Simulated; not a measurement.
# Zn12P8As, revPBE: a self-consistent calculation at fixed positions

Program: an electronic-structure code (development build), plane waves with its own PAW datasets. The cell is a crystal's, with a point defect. It was generated, and needn't be a real material.

## Input

Lengths are in Å, energies in eV and positions fractional. Keys for the starting density, mixing and convergence are left out.

```yaml
crystal:
  lattice:
    - [11.739643, 0.030154, -0.152078]
    - [0.015077, 5.607501, -0.077554]
    - [-0.076039, -0.077554, 5.72006]
  atoms:
    - { symbol: Zn, position: [0.005624, 0.506894, 0.458307] }
    - { symbol: Zn, position: [0.496179, 0.507642, 0.480383] }
    - { symbol: Zn, position: [0.006954, 0.498037, 0.033616] }
    - { symbol: Zn, position: [0.496906, 0.532884, 0.968798] }
    - { symbol: Zn, position: [0.233405, 0.985231, 0.518217] }
    - { symbol: Zn, position: [0.739303, 0.002022, 0.4864] }
    - { symbol: Zn, position: [0.982874, 0.994577, 0.486792] }
    - { symbol: Zn, position: [0.509512, 0.992995, 0.482383] }
    - { symbol: Zn, position: [0.24401, 0.020837, 0.015075] }
    - { symbol: Zn, position: [0.748809, 0.987655, 0.995665] }
    - { symbol: Zn, position: [0.236141, 0.501598, 0.001997] }
    - { symbol: Zn, position: [0.750372, 0.498743, 0.980538] }
    - { symbol: P, position: [0.123842, 0.264595, 0.259903] }
    - { symbol: P, position: [0.630298, 0.258475, 0.225513] }
    - { symbol: P, position: [0.115361, 0.737886, 0.695883] }
    - { symbol: P, position: [0.630563, 0.72367, 0.707002] }
    - { symbol: P, position: [0.388743, 0.76394, 0.25545] }
    - { symbol: P, position: [0.871702, 0.776164, 0.235959] }
    - { symbol: P, position: [0.368661, 0.23691, 0.747195] }
    - { symbol: P, position: [0.875291, 0.26233, 0.779781] }
    - { symbol: As, position: [0.899142, 0.141831, 0.213314] }
kpoints:
  mp_grid: { grid: [2, 3, 3], shift: [0.0, 0.5, 0.5] }
magnetization:
  spin_polarized: false
scf:
  occupations: { method: gaussian, width: 0.0121 }
  lower_state_search: "off"
hamiltonian:
  pseudopotentials: { kind: paw }
  xc: revpbe
basis:
  ecutwfc: 420
```

## Result

- Free energy: -50792.3682 eV per cell, -2418.6842 eV per atom (its zero depends on the PAW datasets)
- Energy extrapolated to zero smearing: -50792.3675 eV per cell
- Valence electrons: 199
- k-points at the start of the run: 10
- Spin: not polarised

Electrons near each atom are the smooth valence density's integral over a sphere (radii in Å: Zn 1.40, P 1.39, As 1.40). The spheres may overlap, only waves up to 11 Å⁻¹ are summed, and the values aren't ionic charges.

| Atom | Electrons |
|---|---|
| Zn 1 | 11.67 |
| Zn 2 | 11.40 |
| Zn 3 | 11.55 |
| Zn 4 | 11.23 |
| Zn 5 | 11.36 |
| Zn 6 | 11.41 |
| Zn 7 | 12.00 |
| Zn 8 | 11.37 |
| Zn 9 | 11.20 |
| Zn 10 | 11.62 |
| Zn 11 | 11.21 |
| Zn 12 | 11.49 |
| P 13 | 4.81 |
| P 14 | 4.57 |
| P 15 | 4.70 |
| P 16 | 4.68 |
| P 17 | 4.66 |
| P 18 | 5.18 |
| P 19 | 4.52 |
| P 20 | 4.65 |
| As 21 | 14.95 |

Long-wave Fourier components of the smooth valence density, as its integral over the cell times exp(-iG·r), in electrons:

| h k l | d, Å | Re | Im |
|---|---|---|---|
| 1 0 0 | 11.736 | 13.6 | 9.86 |
| 2 0 0 | 5.868 | 4.28 | 6.47 |
| 0 0 1 | 5.717 | 1.95 | -18.7 |
| 0 1 0 | 5.606 | 7.78 | -6.22 |
| 1 0 -1 | 5.193 | -3.54 | 16.3 |
| 1 0 1 | 5.088 | 10.4 | -13.4 |
| 1 1 0 | 5.068 | 10.3 | -3.10 |
| 1 -1 0 | 5.049 | 1.21 | 18.1 |
| 2 0 -1 | 4.149 | -48.1 | 14.5 |
| 2 1 0 | 4.063 | -26.9 | 9.46 |
| 0 1 -1 | 4.058 | -26.9 | 2.01 |
| 2 -1 0 | 4.044 | -44.5 | 6.54 |
| 2 0 1 | 4.043 | -26.8 | -5.75 |
| 0 1 1 | 3.949 | -44.8 | -12.9 |

This state isn't known to be the ground state.
